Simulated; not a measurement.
# Ga2F6Pb, PBE: a self-consistent calculation at fixed positions

Program: an electronic-structure code (development build), plane waves with its own PAW datasets. The cell is a known structure type with other elements put in, at an estimated volume. It was generated, and needn't be a real material.

## Input

Lengths are in Å, energies in eV and positions fractional. Keys for the starting density, mixing and convergence are left out.

```yaml
crystal:
  lattice:
    - [2.684818, 4.650239, 0.0]
    - [-2.684818, 4.650239, 0.0]
    - [0.0, 0.0, 5.447678]
  atoms:
    - { symbol: Ga, position: [0.6667, 0.6666, 0.5] }
    - { symbol: F, position: [0.38, 0.62, 0.29] }
    - { symbol: F, position: [0.0, 0.38, 0.29] }
    - { symbol: F, position: [0.62, 0.0, 0.29] }
    - { symbol: F, position: [0.0, 0.62, 0.71] }
    - { symbol: F, position: [0.62, 0.38, 0.71] }
    - { symbol: F, position: [0.38, 0.0, 0.71] }
    - { symbol: Pb, position: [0.0, 0.0, 0.0] }
    - { symbol: Ga, position: [0.3333, 0.3334, 0.5] }
kpoints:
  mp_grid: { grid: [4, 4, 4], shift: [0.0, 0.0, 0.0] }
magnetization:
  spin_polarized: false
scf:
  occupations: { method: fermi_dirac }
  lower_state_search: "off"
hamiltonian:
  pseudopotentials: { kind: paw }
  xc: pbe
basis:
  ecutwfc: 420
```

## Result

- Free energy: -24324.4944 eV per cell, -2702.7216 eV per atom (its zero depends on the PAW datasets)
- Energy extrapolated to zero smearing: -24324.4734 eV per cell
- Valence electrons: 82
- k-points at the start of the run: 24
- Spin: not polarised

Electrons near each atom are the smooth valence density's integral over a sphere (radii in Å: Ga 1.40, F 0.96, Pb 1.40). The spheres may overlap, only waves up to 11 Å⁻¹ are summed, and the values aren't ionic charges.

| Atom | Electrons |
|---|---|
| Ga 1 | 12.40 |
| F 2 | 6.71 |
| F 3 | 6.71 |
| F 4 | 6.71 |
| F 5 | 6.71 |
| F 6 | 6.71 |
| F 7 | 6.71 |
| Pb 8 | 11.73 |
| Ga 9 | 12.40 |

Long-wave Fourier components of the smooth valence density, as its integral over the cell times exp(-iG·r), in electrons:

| h k l | d, Å | Re | Im |
|---|---|---|---|
| 0 0 1 | 5.448 | -21.1 | 0.00 |
| 0 1 0 | 4.650 | -6.30 | 0.00 |
| 1 0 0 | 4.650 | -6.29 | 0.00 |
| 1 1 0 | 4.650 | -6.29 | 0.00 |
| 0 1 1 | 3.537 | 19.6 | 0.00 |
| 0 1 -1 | 3.537 | 19.6 | 0.00 |
| 1 0 1 | 3.537 | 19.6 | 0.00 |
| 1 0 -1 | 3.537 | 19.6 | 0.00 |
| 1 1 1 | 3.537 | 19.6 | 0.00 |
| 1 1 -1 | 3.537 | 19.6 | 0.00 |
| 0 0 2 | 2.724 | -3.30 | 0.00 |
| 1 2 0 | 2.685 | 9.27 | 0.00 |
| 1 -1 0 | 2.685 | 9.27 | 0.00 |
| 2 1 0 | 2.685 | 9.27 | 0.00 |

This state isn't known to be the ground state.
